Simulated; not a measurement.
# Au2Lu2, r2SCAN0: a self-consistent calculation at fixed positions

Program: an electronic-structure code (development build), plane waves with its own PAW datasets. The cell is strained, with displaced atoms. It was generated, and needn't be a real material.

## Input

Lengths are in Å, energies in eV and positions fractional. Keys for the starting density, mixing and convergence are left out.

```yaml
crystal:
  lattice:
    - [6.962007, 0.094494, 0.138754]
    - [0.047247, 3.553578, 0.022874]
    - [0.069377, 0.022874, 3.491897]
  atoms:
    - { symbol: Au, position: [0.060517, 0.066696, 0.098278] }
    - { symbol: Au, position: [0.535829, 0.993154, 0.977564] }
    - { symbol: Lu, position: [0.269367, 0.397678, 0.521974] }
    - { symbol: Lu, position: [0.722741, 0.495267, 0.570997] }
kpoints:
  mp_grid: { grid: [2, 3, 3], shift: [0, 0, 0] }
magnetization:
  spin_polarized: false
scf:
  occupations: { method: fermi_dirac }
hamiltonian:
  pseudopotentials: { kind: paw }
  xc: r2scan0
basis:
  ecutwfc: 500
```

## Result

The hybrid ran on the mesh above. Its free energy and density were then corrected to a 3×5×5 mesh, by adding the change that an r2SCAN run showed between the two meshes.

- Free energy: -55800.9186 eV per cell, -13950.2297 eV per atom (its zero depends on the PAW datasets)
- Valence electrons: 88
- k-points at the start of the run: 10
- Spin: not polarised

Electrons near each atom are the smooth valence density's integral over a sphere (radii in Å: Au 1.40, Lu 1.40). The spheres may overlap, only waves up to 11 Å⁻¹ are summed, and the values aren't ionic charges.

| Atom | Electrons |
|---|---|
| Au 1 | 18.05 |
| Au 2 | 18.19 |
| Lu 3 | 23.05 |
| Lu 4 | 22.96 |

Long-wave Fourier components of the smooth valence density, as its integral over the cell times exp(-iG·r), in electrons:

| h k l | d, Å | Re | Im |
|---|---|---|---|
| 1 0 0 | 6.956 | -7.50 | -2.73 |
| 0 1 0 | 3.552 | -8.09 | -16.8 |
| 0 0 1 | 3.490 | -11.3 | 4.79 |
| 2 0 0 | 3.478 | -14.0 | -16.7 |
| 1 1 0 | 3.198 | -8.86 | -8.66 |
| 1 0 1 | 3.170 | -5.87 | -9.30 |
| 1 -1 0 | 3.130 | 15.1 | -0.94 |
| 1 0 -1 | 3.071 | 10.3 | 10.4 |
| 2 1 0 | 2.519 | 41.0 | -1.42 |
| 2 0 1 | 2.514 | 40.5 | -19.8 |
| 0 1 1 | 2.505 | 41.7 | -5.34 |
| 0 1 -1 | 2.474 | 43.0 | 18.5 |
| 2 -1 0 | 2.453 | 41.0 | -14.7 |
| 2 0 -1 | 2.416 | 42.1 | 2.41 |

This state isn't known to be the ground state.
